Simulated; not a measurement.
# P8K15Be4, RPBE: a self-consistent calculation at fixed positions

Program: an electronic-structure code (development build), plane waves with its own PAW datasets. The cell is a crystal's, with a point defect. It was generated, and needn't be a real material.

## Input

Lengths are in Å, energies in eV and positions fractional. Keys for the starting density, mixing and convergence are left out.

```yaml
crystal:
  lattice:
    - [8.053564, 4.550299, -0.041756]
    - [-0.139904, 6.237107, 8.055658]
    - [5.540299, -3.402437, 8.180996]
  atoms:
    - { symbol: P, position: [0.429177, 0.346247, 0.875326] }
    - { symbol: P, position: [0.405663, 0.857454, 0.361179] }
    - { symbol: P, position: [0.933557, 0.122798, 0.113139] }
    - { symbol: P, position: [0.911746, 0.623692, 0.637239] }
    - { symbol: P, position: [0.083131, 0.384628, 0.389897] }
    - { symbol: P, position: [0.090106, 0.88853, 0.870351] }
    - { symbol: P, position: [0.571524, 0.131737, 0.62233] }
    - { symbol: P, position: [0.595936, 0.642329, 0.118195] }
    - { symbol: K, position: [0.10807, 0.315151, 0.829285] }
    - { symbol: K, position: [0.135381, 0.816619, 0.315321] }
    - { symbol: K, position: [0.637601, 0.062031, 0.070798] }
    - { symbol: K, position: [0.630345, 0.571276, 0.551442] }
    - { symbol: K, position: [0.372392, 0.442341, 0.426135] }
    - { symbol: K, position: [0.379721, 0.944372, 0.940972] }
    - { symbol: K, position: [0.895985, 0.197825, 0.683158] }
    - { symbol: K, position: [0.30456, 0.037614, 0.567738] }
    - { symbol: K, position: [0.292733, 0.575161, 0.065159] }
    - { symbol: K, position: [0.769157, 0.321286, 0.321055] }
    - { symbol: K, position: [0.797585, 0.841025, 0.797867] }
    - { symbol: K, position: [0.203576, 0.192031, 0.193119] }
    - { symbol: K, position: [0.210652, 0.694122, 0.677823] }
    - { symbol: K, position: [0.71278, 0.443963, 0.913552] }
    - { symbol: K, position: [0.710715, 0.949114, 0.437968] }
    - { symbol: Be, position: [0.98438, 0.990472, 0.013863] }
    - { symbol: Be, position: [0.004679, 0.503935, 0.499842] }
    - { symbol: Be, position: [0.475784, 0.244604, 0.74932] }
    - { symbol: Be, position: [0.495877, 0.752917, 0.244399] }
kpoints:
  mp_grid: { grid: [2, 2, 2], shift: [0.0, 0.5, 0.0] }
magnetization:
  spin_polarized: false
scf:
  occupations: { method: fermi_dirac, width: 0.0281 }
  lower_state_search: "off"
hamiltonian:
  pseudopotentials: { kind: paw }
  xc: rpbe
total_charge: -2
basis:
  ecutwfc: 420
```

## Result

- Free energy: -29575.3111 eV per cell, -1095.3819 eV per atom (its zero depends on the PAW datasets)
- Energy extrapolated to zero smearing: -29575.2997 eV per cell
- Valence electrons: 185
- k-points at the start of the run: 4
- Spin: not polarised

Electrons near each atom are the smooth valence density's integral over a sphere (radii in Å: P 1.39, K 1.40, Be 1.31). The spheres may overlap, only waves up to 11 Å⁻¹ are summed, and the values aren't ionic charges.

| Atom | Electrons |
|---|---|
| P 1 | 4.58 |
| P 2 | 4.69 |
| P 3 | 4.60 |
| P 4 | 4.49 |
| P 5 | 4.60 |
| P 6 | 4.50 |
| P 7 | 4.57 |
| P 8 | 4.51 |
| K 9 | 7.89 |
| K 10 | 7.91 |
| K 11 | 7.88 |
| K 12 | 7.86 |
| K 13 | 7.89 |
| K 14 | 7.88 |
| K 15 | 7.88 |
| K 16 | 7.88 |
| K 17 | 7.85 |
| K 18 | 7.86 |
| K 19 | 7.88 |
| K 20 | 7.87 |
| K 21 | 7.88 |
| K 22 | 7.88 |
| K 23 | 7.87 |
| Be 24 | 2.28 |
| Be 25 | 2.27 |
| Be 26 | 2.42 |
| Be 27 | 2.57 |

Long-wave Fourier components of the smooth valence density, as its integral over the cell times exp(-iG·r), in electrons:

| h k l | d, Å | Re | Im |
|---|---|---|---|
| 0 0 1 | 9.315 | -4.56 | 7.52 |
| 0 1 0 | 9.118 | 5.40 | -6.20 |
| 1 0 0 | 8.674 | -5.23 | -5.71 |
| 0 1 1 | 8.130 | 4.56 | -5.92 |
| 1 1 1 | 7.336 | 0.23 | -9.42 |
| 1 0 1 | 7.123 | -7.66 | 5.50 |
| 1 1 0 | 6.970 | 8.34 | -5.53 |
| 1 0 -1 | 5.781 | 5.58 | -9.39 |
| 1 -1 0 | 5.769 | -5.30 | 6.63 |
| 0 1 -1 | 5.592 | 7.21 | -2.98 |
| 1 -1 -1 | 5.113 | -6.20 | 2.56 |
| 1 1 2 | 5.024 | -5.76 | -0.39 |
| 0 1 2 | 4.922 | -1.59 | -1.32 |
| 1 2 1 | 4.909 | 3.13 | -0.07 |

This state isn't known to be the ground state.
